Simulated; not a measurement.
# S2LiNi2, PBE with spin-orbit coupling: a self-consistent calculation at fixed positions

Program: an electronic-structure code (development build), plane waves with its own PAW datasets. The cell is a known structure type with other elements put in, then strained and with its atoms displaced. It was generated, and needn't be a real material.

## Input

Lengths are in Å, energies in eV and positions fractional. Keys for the starting density, mixing and convergence are left out.

```yaml
crystal:
  lattice:
    - [0.006595, 3.388386, -0.003312]
    - [3.396924, 0.006595, 0.000718]
    - [1.700545, 1.703095, -5.747239]
  atoms:
    - { symbol: S, position: [0.336367, 0.372848, 0.291338] }
    - { symbol: S, position: [0.686868, 0.654687, 0.712865] }
    - { symbol: Li, position: [0.02576, 0.986454, 0.018652] }
    - { symbol: Ni, position: [0.750239, 0.2094, 0.497326], spin: 2, spin_axis: [0.27292, 0.27333, -0.92239] }
    - { symbol: Ni, position: [0.288809, 0.802307, 0.445089], spin: 2, spin_axis: [0.27292, 0.27333, -0.92239] }
kpoints:
  mp_grid: { grid: [6, 6, 3], shift: [0.5, 0.5, 0.0] }
magnetization:
  noncollinear: true
  spin_orbit: true
scf:
  occupations: { method: gaussian, width: 0.0974 }
hamiltonian:
  pseudopotentials: { kind: paw_fr }
  xc: pbe
basis:
  ecutwfc: 420
```

## Result

- Free energy: -13689.0873 eV per cell, -2737.8175 eV per atom (its zero depends on the PAW datasets)
- Energy extrapolated to zero smearing: -13689.0799 eV per cell
- Valence electrons: 51
- k-points at the start of the run: 108
- Spin: spinor wavefunctions, with every site's spin moment under 0.01 μB

Electrons near each atom are the smooth valence density's integral over a sphere (radii in Å: S 1.32, Li 1.40, Ni 1.38). The spheres may overlap, only waves up to 11 Å⁻¹ are summed, and the values aren't ionic charges.

| Atom | Electrons |
|---|---|
| S 1 | 6.55 |
| S 2 | 5.81 |
| Li 3 | 2.45 |
| Ni 4 | 19.04 |
| Ni 5 | 19.16 |

Long-wave Fourier components of the smooth valence density, as its integral over the cell times exp(-iG·r), in electrons:

| h k l | d, Å | Re | Im |
|---|---|---|---|
| 0 0 1 | 5.746 | -32.0 | -6.11 |
| 0 1 0 | 3.258 | 6.25 | 0.22 |
| 0 1 1 | 3.257 | -5.29 | -0.25 |
| 1 0 1 | 3.252 | -3.92 | -0.21 |
| 1 0 0 | 3.248 | -4.23 | 0.30 |
| 0 0 2 | 2.873 | 21.0 | 8.66 |
| 0 1 -1 | 2.542 | -5.83 | 2.50 |
| 0 1 2 | 2.541 | 4.15 | -0.93 |
| 1 0 2 | 2.540 | 9.51 | 0.31 |
| 1 0 -1 | 2.535 | 11.9 | -2.39 |
| 1 1 1 | 2.404 | -18.6 | -1.37 |
| 1 -1 0 | 2.394 | -18.9 | 1.70 |
| 1 1 2 | 2.218 | 23.5 | 4.10 |
| 1 1 0 | 2.217 | 21.1 | -3.23 |

This state isn't known to be the ground state.
